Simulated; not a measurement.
# Pb3Ba2, a composed functional: a self-consistent calculation at fixed positions

Program: an electronic-structure code (development build), plane waves with its own PAW datasets. The cell is a known structure type with other elements put in, then strained and with its atoms displaced. It was generated, and needn't be a real material.

## Input

Lengths are in Å, energies in eV and positions fractional. Keys for the starting density, mixing and convergence are left out.

```yaml
crystal:
  lattice:
    - [-2.501023, 4.080573, 5.066]
    - [4.818822, -0.088423, -0.017679]
    - [2.354422, 3.982439, -5.058228]
  atoms:
    - { symbol: Pb, position: [0.998203, 0.982986, 0.01146] }
    - { symbol: Pb, position: [0.713109, 0.503486, 0.705421] }
    - { symbol: Pb, position: [0.295562, 0.513125, 0.28956] }
    - { symbol: Ba, position: [0.714303, 0.212666, 0.282658] }
    - { symbol: Ba, position: [0.272034, 0.782445, 0.71172] }
kpoints:
  mp_grid: { grid: [3, 4, 3], shift: [0.5, 0.5, 0.0] }
magnetization:
  spin_polarized: false
scf:
  occupations: { method: gaussian, width: 0.0654 }
  lower_state_search: "off"
hamiltonian:
  pseudopotentials: { kind: paw }
  xc:
    exchange: { pbe: { weight: 1.0, kappa: 1.02, mu: 0.2076 } }
    correlation: pbe
basis:
  ecutwfc: 420
```

## Result

- Free energy: -47560.8093 eV per cell, -9512.1619 eV per atom (its zero depends on the PAW datasets)
- Energy extrapolated to zero smearing: -47560.8016 eV per cell
- Valence electrons: 62
- k-points at the start of the run: 18
- Spin: not polarised

Electrons near each atom are the smooth valence density's integral over a sphere (radii in Å: Pb 1.40, Ba 1.40). The spheres may overlap, only waves up to 11 Å⁻¹ are summed, and the values aren't ionic charges.

| Atom | Electrons |
|---|---|
| Pb 1 | 11.99 |
| Pb 2 | 12.05 |
| Pb 3 | 12.05 |
| Ba 4 | 7.37 |
| Ba 5 | 7.36 |

Long-wave Fourier components of the smooth valence density, as its integral over the cell times exp(-iG·r), in electrons:

| h k l | d, Å | Re | Im |
|---|---|---|---|
| 1 0 0 | 6.306 | 3.12 | 0.19 |
| 0 0 1 | 6.296 | 2.35 | -1.03 |
| 1 0 -1 | 5.053 | 20.9 | -0.34 |
| 1 -1 -1 | 4.360 | -8.11 | -0.39 |
| 0 1 0 | 4.336 | -7.75 | 2.19 |
| 1 -1 0 | 4.202 | 3.53 | -1.13 |
| 0 1 1 | 4.069 | 4.87 | -0.21 |
| 1 0 1 | 4.029 | 3.25 | 0.24 |
| 2 -1 -1 | 3.243 | 18.9 | 0.23 |
| 0 1 -1 | 3.220 | 18.5 | 1.15 |
| 1 -1 -2 | 3.178 | 19.5 | 0.30 |
| 1 1 0 | 3.161 | 19.2 | 0.97 |
| 2 0 0 | 3.153 | -12.7 | 0.35 |
| 0 0 2 | 3.148 | -12.5 | -1.79 |

This state isn't known to be the ground state.
